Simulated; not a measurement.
# NdCu5, LDA +U: a self-consistent calculation at fixed positions

Program: an electronic-structure code (development build), plane waves with its own PAW datasets. The cell is a known structure type with other elements put in, at an estimated volume. It was generated, and needn't be a real material.

## Input

Lengths are in Å, energies in eV and positions fractional. Keys for the starting density, mixing and convergence are left out.

```yaml
crystal:
  lattice:
    - [2.540641, 4.400517, 0.0]
    - [-2.540641, 4.400517, 0.0]
    - [0.0, 0.0, 4.104883]
  atoms:
    - { symbol: Nd, position: [0.0, 0.0, 0.0] }
    - { symbol: Cu, position: [0.3333, 0.3334, 0.0] }
    - { symbol: Cu, position: [0.6666, 0.6667, 0.0] }
    - { symbol: Cu, position: [0.5, 0.5, 0.5] }
    - { symbol: Cu, position: [0.5, 0.0, 0.5] }
    - { symbol: Cu, position: [0.0, 0.5, 0.5] }
kpoints:
  mp_grid: { grid: [4, 4, 5], shift: [0.0, 0.0, 0.0] }
magnetization:
  spin_polarized: false
scf:
  occupations: { method: fermi_dirac, width: 0.0711 }
hamiltonian:
  pseudopotentials: { kind: paw }
  xc: lda
  hubbard:
    projectors: all-electron-ortho-atomic
    sites:
      - { species: Cu, l: d, u_eff: 5.21 }
      - { species: Nd, l: f, u_eff: 3.67 }
basis:
  ecutwfc: 420
```

## Result

- Free energy: -39916.5902 eV per cell, -6652.7650 eV per atom (its zero depends on the PAW datasets)
- Energy extrapolated to zero smearing: -39916.5255 eV per cell
- Valence electrons: 109
- k-points at the start of the run: 42 (the crystal's symmetry wasn't imposed)
- Spin: not polarised

Electrons near each atom are the smooth valence density's integral over a sphere (radii in Å: Nd 1.40, Cu 1.40). The spheres may overlap, only waves up to 11 Å⁻¹ are summed, and the values aren't ionic charges.

| Atom | Electrons |
|---|---|
| Nd 1 | 11.61 |
| Cu 2 | 18.78 |
| Cu 3 | 18.78 |
| Cu 4 | 18.79 |
| Cu 5 | 18.79 |
| Cu 6 | 18.78 |

Eigenvalues of the Hubbard occupation matrices (for one spin):

- Nd 1 4f: 0.00 0.01 0.01 0.01 0.01 0.68 0.98
- Cu 2 3d: 0.98 0.98 0.98 0.98 0.99
- Cu 3 3d: 0.98 0.98 0.98 0.98 0.99
- Cu 4 3d: 0.98 0.98 0.98 0.99 0.99
- Cu 5 3d: 0.98 0.98 0.98 0.99 0.99
- Cu 6 3d: 0.98 0.98 0.98 0.99 0.99

Long-wave Fourier components of the smooth valence density, as its integral over the cell times exp(-iG·r), in electrons:

| h k l | d, Å | Re | Im |
|---|---|---|---|
| 0 1 0 | 4.401 | -23.9 | 0.01 |
| 1 0 0 | 4.401 | -23.9 | -0.01 |
| 1 1 0 | 4.401 | -23.9 | 0.00 |
| 0 0 1 | 4.105 | -7.33 | 0.00 |
| 0 1 1 | 3.002 | 6.56 | 0.00 |
| 0 1 -1 | 3.002 | 6.56 | 0.00 |
| 1 0 1 | 3.002 | 6.57 | 0.00 |
| 1 0 -1 | 3.002 | 6.57 | 0.00 |
| 1 1 1 | 3.002 | 6.57 | 0.00 |
| 1 1 -1 | 3.002 | 6.57 | 0.00 |
| 1 -1 0 | 2.541 | 18.5 | 0.02 |
| 1 2 0 | 2.541 | 18.6 | -0.01 |
| 2 1 0 | 2.541 | 18.5 | 0.01 |
| 0 2 0 | 2.200 | 28.5 | 0.01 |

A later search on this cell and these settings reached a lower state, so the state above isn't the ground state.
